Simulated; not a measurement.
# Tl2Cr2, a composed functional: a self-consistent calculation at fixed positions

Program: an electronic-structure code (development build), plane waves with its own PAW datasets. The cell is a known structure type with other elements put in, then strained and with its atoms displaced. It was generated, and needn't be a real material.

## Input

Lengths are in Å, energies in eV and positions fractional. Keys for the starting density, mixing and convergence are left out.

```yaml
crystal:
  lattice:
    - [4.53441, -0.067412, -0.027381]
    - [-0.067412, 4.53072, 0.07148]
    - [-0.023433, 0.061175, 4.001207]
  atoms:
    - { symbol: Tl, position: [0.486878, 0.459964, 0.003741] }
    - { symbol: Cr, position: [0.052368, 0.502192, 0.471854], spin: 3.0 }
    - { symbol: Cr, position: [0.488045, 0.977083, 0.525707], spin: -3.0 }
    - { symbol: Tl, position: [0.017066, 0.01927, 0.005153] }
kpoints:
  mp_grid: { grid: [4, 4, 5], shift: [0, 0, 0] }
magnetization:
  spin_polarized: true
scf:
  occupations: { method: fermi_dirac, width: 0.027 }
hamiltonian:
  pseudopotentials: { kind: paw }
  xc: { exchange: pbe, correlation: pbe, exx: { coeff: 0.184 } }
basis:
  ecutwfc: 420
```

## Result

- Free energy: -29641.2882 eV per cell, -7410.3220 eV per atom (its zero depends on the PAW datasets)
- Energy extrapolated to zero smearing: -29641.2881 eV per cell
- Valence electrons: 54
- k-points at the start of the run: 42
- Spin: collinear
- Total spin moment of the cell: about 0.0 μB

Electrons near each atom are the smooth valence density's integral over a sphere (radii in Å: Tl 1.40, Cr 1.40). The spheres may overlap, only waves up to 11 Å⁻¹ are summed, and the values aren't ionic charges. The spin moments are the program's own, from other spheres that don't overlap.

| Atom | Electrons | Spin moment, μB |
|---|---|---|
| Tl 1 | 11.45 | 0.00 |
| Cr 2 | 13.03 | 3.94 |
| Cr 3 | 13.00 | -4.03 |
| Tl 4 | 11.43 | 0.00 |

Long-wave Fourier components of the smooth valence density, as its integral over the cell times exp(-iG·r), in electrons:

| h k l | d, Å | Re | Im |
|---|---|---|---|
| 1 0 0 | 4.533 | -0.61 | -6.44 |
| 0 1 0 | 4.528 | 0.11 | -1.72 |
| 0 0 1 | 4.000 | -3.86 | -0.67 |
| 1 -1 0 | 3.252 | -4.36 | 2.60 |
| 1 1 0 | 3.157 | -4.62 | 1.90 |
| 0 1 1 | 3.044 | -0.03 | -0.92 |
| 1 0 -1 | 3.016 | 0.96 | 5.61 |
| 1 0 1 | 2.982 | 0.02 | -0.70 |
| 0 1 -1 | 2.953 | 0.49 | -7.01 |
| 1 -1 -1 | 2.561 | 27.1 | -3.76 |
| 1 1 1 | 2.495 | 26.8 | -0.62 |
| 1 -1 1 | 2.487 | 26.9 | -4.15 |
| 1 1 -1 | 2.462 | 24.9 | -0.19 |
| 2 0 0 | 2.266 | 22.8 | -3.74 |

This state isn't known to be the ground state.
